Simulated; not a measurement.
# Li8Na4, a composed functional: a self-consistent calculation at fixed positions

Program: an electronic-structure code (development build), plane waves with its own PAW datasets. The cell is a crystal's, with a point defect. It was generated, and needn't be a real material.

## Input

Lengths are in Å, energies in eV and positions fractional. Keys for the starting density, mixing and convergence are left out.

```yaml
crystal:
  lattice:
    - [3.040796, 5.527485, -0.038271]
    - [-3.009233, 5.509262, 0.038873]
    - [-0.126584, 0.00057, 10.358541]
  atoms:
    - { symbol: Li, position: [0.166223, 0.179657, 0.250166] }
    - { symbol: Li, position: [0.828045, 0.342648, 0.751817] }
    - { symbol: Li, position: [0.661345, 0.173922, 0.252591] }
    - { symbol: Li, position: [0.84456, 0.831861, 0.751304] }
    - { symbol: Li, position: [0.169341, 0.648392, 0.248294] }
    - { symbol: Na, position: [0.3353, 0.84242, 0.75221] }
    - { symbol: Na, position: [0.342056, 0.327948, 0.062305] }
    - { symbol: Li, position: [0.666725, 0.669476, 0.571238] }
    - { symbol: Na, position: [0.345332, 0.321492, 0.428612] }
    - { symbol: Na, position: [0.666946, 0.667475, 0.930364] }
    - { symbol: Li, position: [0.993196, 0.005401, 0.00333] }
    - { symbol: Li, position: [0.994651, 0.992154, 0.49759] }
kpoints:
  mp_grid: { grid: [4, 4, 2], shift: [0.0, 0.0, 0.0] }
magnetization:
  spin_polarized: false
scf:
  occupations: { method: gaussian, width: 0.0159 }
  lower_state_search: "off"
hamiltonian:
  pseudopotentials: { kind: paw }
  xc:
    exchange: { pbe: { weight: 1.0, kappa: 0.697, mu: 0.1932 } }
    correlation: { pbe: { weight: 1.0, beta: 0.0366 } }
basis:
  ecutwfc: 420
```

## Result

- Free energy: -7574.2519 eV per cell, -631.1877 eV per atom (its zero depends on the PAW datasets)
- Energy extrapolated to zero smearing: -7574.2515 eV per cell
- Valence electrons: 60
- k-points at the start of the run: 20
- Spin: not polarised

Electrons near each atom are the smooth valence density's integral over a sphere (radii in Å: Li 1.40, Na 1.40). The spheres may overlap, only waves up to 11 Å⁻¹ are summed, and the values aren't ionic charges.

| Atom | Electrons |
|---|---|
| Li 1 | 2.48 |
| Li 2 | 2.53 |
| Li 3 | 2.52 |
| Li 4 | 2.49 |
| Li 5 | 2.52 |
| Na 6 | 8.38 |
| Na 7 | 8.34 |
| Li 8 | 2.45 |
| Na 9 | 8.34 |
| Na 10 | 8.33 |
| Li 11 | 2.42 |
| Li 12 | 2.40 |

Long-wave Fourier components of the smooth valence density, as its integral over the cell times exp(-iG·r), in electrons:

| h k l | d, Å | Re | Im |
|---|---|---|---|
| 0 0 1 | 10.356 | 5.66 | 3.56 |
| 1 1 0 | 5.518 | -3.80 | 0.38 |
| 1 0 0 | 5.317 | -9.55 | -8.82 |
| 0 1 0 | 5.291 | -2.56 | -0.82 |
| 0 0 2 | 5.178 | 1.69 | 5.03 |
| 1 1 1 | 4.870 | 16.0 | -0.85 |
| 1 1 -1 | 4.870 | -20.8 | -7.79 |
| 1 0 -1 | 4.773 | 5.95 | 5.25 |
| 0 1 1 | 4.754 | -20.9 | 8.23 |
| 1 0 1 | 4.689 | -10.7 | 2.64 |
| 0 1 -1 | 4.670 | 15.3 | 0.12 |
| 1 1 2 | 3.776 | -4.35 | 5.81 |
| 1 1 -2 | 3.776 | -10.6 | 10.2 |
| 1 0 -2 | 3.751 | -0.48 | 4.25 |

This state isn't known to be the ground state.
